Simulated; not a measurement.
# Sr4Fe2F2N6, r2SCAN: a self-consistent calculation at fixed positions

Program: an electronic-structure code (development build), plane waves with its own PAW datasets. The cell is disordered. It was generated, and needn't be a real material.

## Input

Lengths are in Å, energies in eV and positions fractional. Keys for the starting density, mixing and convergence are left out.

```yaml
crystal:
  lattice:
    - [4.63535, -0.656297, -0.885312]
    - [0.662818, 5.956798, -0.16299]
    - [-0.68287, 1.328758, 7.559647]
  atoms:
    - { symbol: Sr, position: [0.815038, 0.515417, 0.537559] }
    - { symbol: Sr, position: [0.46778, 0.339419, 0.934738] }
    - { symbol: Sr, position: [0.587572, 0.015551, 0.66256] }
    - { symbol: Sr, position: [0.2048, 0.829204, 0.943594] }
    - { symbol: Fe, position: [0.097662, 0.460481, 0.195351] }
    - { symbol: Fe, position: [0.254673, 0.756137, 0.396955] }
    - { symbol: F, position: [0.830938, 0.731065, 0.242768] }
    - { symbol: F, position: [0.951876, 0.460145, 0.872456] }
    - { symbol: "N", position: [0.954819, 0.142523, 0.12082] }
    - { symbol: "N", position: [0.54281, 0.56116, 0.198679] }
    - { symbol: "N", position: [0.743144, 0.291458, 0.271362] }
    - { symbol: "N", position: [0.66057, 0.976392, 0.142587] }
    - { symbol: "N", position: [0.708815, 0.012897, 0.369097] }
    - { symbol: "N", position: [0.066165, 0.125598, 0.430949] }
kpoints:
  mp_grid: { grid: [4, 3, 3], shift: [0.0, 0.0, 0.0] }
magnetization:
  spin_polarized: false
scf:
  occupations: { method: tetrahedron }
  lower_state_search: "off"
hamiltonian:
  pseudopotentials: { kind: paw }
  xc: r2scan
basis:
  ecutwfc: 500
```

## Result

- Free energy: -27099.1355 eV per cell, -1935.6525 eV per atom (its zero depends on the PAW datasets)
- Valence electrons: 116
- k-points at the start of the run: 19
- Spin: not polarised

Electrons near each atom are the smooth valence density's integral over a sphere (radii in Å: Sr 1.40, Fe 1.40, F 0.96, N 1.02). The spheres may overlap, only waves up to 11 Å⁻¹ are summed, and the values aren't ionic charges.

| Atom | Electrons |
|---|---|
| Sr 1 | 8.21 |
| Sr 2 | 8.24 |
| Sr 3 | 8.19 |
| Sr 4 | 8.21 |
| Fe 5 | 15.64 |
| Fe 6 | 15.44 |
| F 7 | 6.81 |
| F 8 | 6.75 |
| N 9 | 4.61 |
| N 10 | 4.71 |
| N 11 | 4.68 |
| N 12 | 4.69 |
| N 13 | 4.64 |
| N 14 | 4.51 |

Long-wave Fourier components of the smooth valence density, as its integral over the cell times exp(-iG·r), in electrons:

| h k l | d, Å | Re | Im |
|---|---|---|---|
| 0 0 1 | 7.303 | 0.75 | -31.0 |
| 0 1 0 | 5.940 | -11.7 | 6.99 |
| 0 1 1 | 4.943 | -1.33 | -3.13 |
| 1 0 0 | 4.556 | 12.2 | -0.32 |
| 1 0 -1 | 4.500 | 4.32 | 9.39 |
| 0 1 -1 | 4.334 | -15.4 | -18.4 |
| 1 -1 -1 | 3.708 | -8.37 | -0.60 |
| 0 0 2 | 3.652 | -6.05 | 7.33 |
| 1 1 0 | 3.643 | -1.09 | 2.75 |
| 1 -1 0 | 3.587 | -26.3 | 6.03 |
| 1 1 -1 | 3.477 | -9.08 | 10.1 |
| 1 0 1 | 3.441 | 0.14 | -12.5 |
| 1 0 -2 | 3.369 | -19.1 | -11.1 |
| 0 1 2 | 3.315 | -2.19 | 2.72 |

This state isn't known to be the ground state.
